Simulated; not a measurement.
# CrC, r2SCAN: a self-consistent calculation at fixed positions

Program: an electronic-structure code (development build), plane waves with its own PAW datasets. The system is an isolated atom, molecule or cluster in a periodic box.

## Input

Lengths are in Å, energies in eV and positions fractional. Keys for the starting density, mixing and convergence are left out.

```yaml
crystal:
  lattice:
    - [12.318991, 0.0, 0.0]
    - [0.0, 13.286213, 0.0]
    - [0.0, 0.0, 12.007257]
  atoms:
    - { symbol: Cr, position: [0.013836, 0.942029, 0.145137] }
    - { symbol: C, position: [0.898461, 0.747989, 0.165712] }
kpoints:
  mp_grid: { grid: [1, 1, 1], shift: [0.0, 0.0, 0.0] }
magnetization:
  spin_polarized: false
scf:
  occupations: { method: fermi_dirac }
  lower_state_search: "off"
hamiltonian:
  pseudopotentials: { kind: paw }
  xc: r2scan
basis:
  ecutwfc: 500
```

## Result

- Free energy: -3617.9909 eV per cell, -1808.9954 eV per atom (its zero depends on the PAW datasets)
- Energy extrapolated to zero smearing: -3617.8162 eV per cell
- Valence electrons: 18
- k-points at the start of the run: 1
- Spin: not polarised

Electrons near each atom are the smooth valence density's integral over a sphere (radii in Å: Cr 1.40, C 1.06). The spheres may overlap, only waves up to 11 Å⁻¹ are summed, and the values aren't ionic charges.

| Atom | Electrons |
|---|---|
| Cr 1 | 12.55 |
| C 2 | 2.89 |

Long-wave Fourier components of the smooth valence density, as its integral over the cell times exp(-iG·r), in electrons:

| h k l | d, Å | Re | Im |
|---|---|---|---|
| 0 1 0 | 13.286 | 12.5 | 8.91 |
| 1 0 0 | 12.319 | 16.6 | 1.27 |
| 0 0 1 | 12.007 | 10.2 | -14.0 |
| 1 1 0 | 9.033 | 10.2 | 6.78 |
| 1 -1 0 | 9.033 | 14.0 | -8.85 |
| 0 1 1 | 8.908 | 14.5 | -4.73 |
| 0 1 -1 | 8.908 | 0.35 | 14.4 |
| 1 0 1 | 8.598 | 10.6 | -12.4 |
| 1 0 -1 | 8.598 | 8.35 | 13.4 |
| 1 1 1 | 7.219 | 11.7 | -4.02 |
| 1 1 -1 | 7.219 | 0.95 | 11.4 |
| 1 -1 1 | 7.219 | 1.08 | -15.8 |
| 1 -1 -1 | 7.219 | 15.0 | 5.97 |
| 0 2 0 | 6.643 | 5.69 | 8.40 |

A later search on this cell and these settings reached a state 13 meV per atom lower, so the state above isn't the ground state.
